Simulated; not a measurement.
# O2Si4N4, PBE: a self-consistent calculation at fixed positions

Program: an electronic-structure code (development build), plane waves with its own PAW datasets. The cell matches entry 2300529 of the Crystallography Open Database, at 0.971 times its volume per atom.

## Input

Lengths are in Å, energies in eV and positions fractional. Keys for the starting density, mixing and convergence are left out.

```yaml
crystal:
  lattice:
    - [4.380953, 2.69978, 0.0]
    - [4.380953, -2.69978, 0.0]
    - [0.0, 0.0, -4.777601]
  atoms:
    - { symbol: O, position: [0.217, 0.783, 0.77] }
    - { symbol: O, position: [0.783, 0.217, 0.27] }
    - { symbol: Si, position: [0.326, 0.032, 0.703] }
    - { symbol: Si, position: [0.674, 0.968, 0.203] }
    - { symbol: Si, position: [0.968, 0.674, 0.703] }
    - { symbol: Si, position: [0.032, 0.326, 0.203] }
    - { symbol: "N", position: [0.3419, 0.0879, 0.36] }
    - { symbol: "N", position: [0.6581, 0.9121, 0.86] }
    - { symbol: "N", position: [0.9121, 0.6581, 0.36] }
    - { symbol: "N", position: [0.0879, 0.3419, 0.86] }
kpoints:
  mp_grid: { grid: [4, 4, 4], shift: [0.0, 0.0, 0.0] }
magnetization:
  spin_polarized: false
scf:
  occupations: { method: fermi_dirac }
  lower_state_search: "off"
hamiltonian:
  pseudopotentials: { kind: paw }
  xc: pbe
basis:
  ecutwfc: 420
```

## Result

- Free energy: -5224.8045 eV per cell, -522.4805 eV per atom (its zero depends on the PAW datasets)
- Energy extrapolated to zero smearing: -5224.8045 eV per cell
- Valence electrons: 48
- k-points at the start of the run: 21
- Spin: not polarised

Electrons near each atom are the smooth valence density's integral over a sphere (radii in Å: O 0.95, Si 1.40, N 1.02). The spheres may overlap, only waves up to 11 Å⁻¹ are summed, and the values aren't ionic charges.

| Atom | Electrons |
|---|---|
| O 1 | 5.95 |
| O 2 | 5.95 |
| Si 3 | 6.39 |
| Si 4 | 6.39 |
| Si 5 | 6.39 |
| Si 6 | 6.39 |
| N 7 | 5.46 |
| N 8 | 5.46 |
| N 9 | 5.46 |
| N 10 | 5.46 |

Long-wave Fourier components of the smooth valence density, as its integral over the cell times exp(-iG·r), in electrons:

| h k l | d, Å | Re | Im |
|---|---|---|---|
| 1 0 0 | 4.597 | 7.03 | 0.00 |
| 0 1 0 | 4.597 | 7.03 | 0.00 |
| 1 1 0 | 4.381 | -9.86 | 0.00 |
| 0 1 1 | 3.312 | -8.98 | -0.85 |
| 0 1 -1 | 3.312 | 8.98 | -0.85 |
| 1 0 1 | 3.312 | 8.98 | 0.85 |
| 1 0 -1 | 3.312 | -8.98 | 0.85 |
| 1 -1 0 | 2.700 | -8.76 | 0.00 |
| 2 1 0 | 2.569 | -4.99 | 0.00 |
| 1 2 0 | 2.569 | -4.99 | 0.00 |
| 0 0 2 | 2.389 | -10.9 | 12.5 |
| 1 -1 1 | 2.350 | -4.28 | 7.41 |
| 1 -1 -1 | 2.350 | 4.28 | 7.41 |
| 2 0 0 | 2.298 | -6.27 | 0.00 |

This state isn't known to be the ground state.
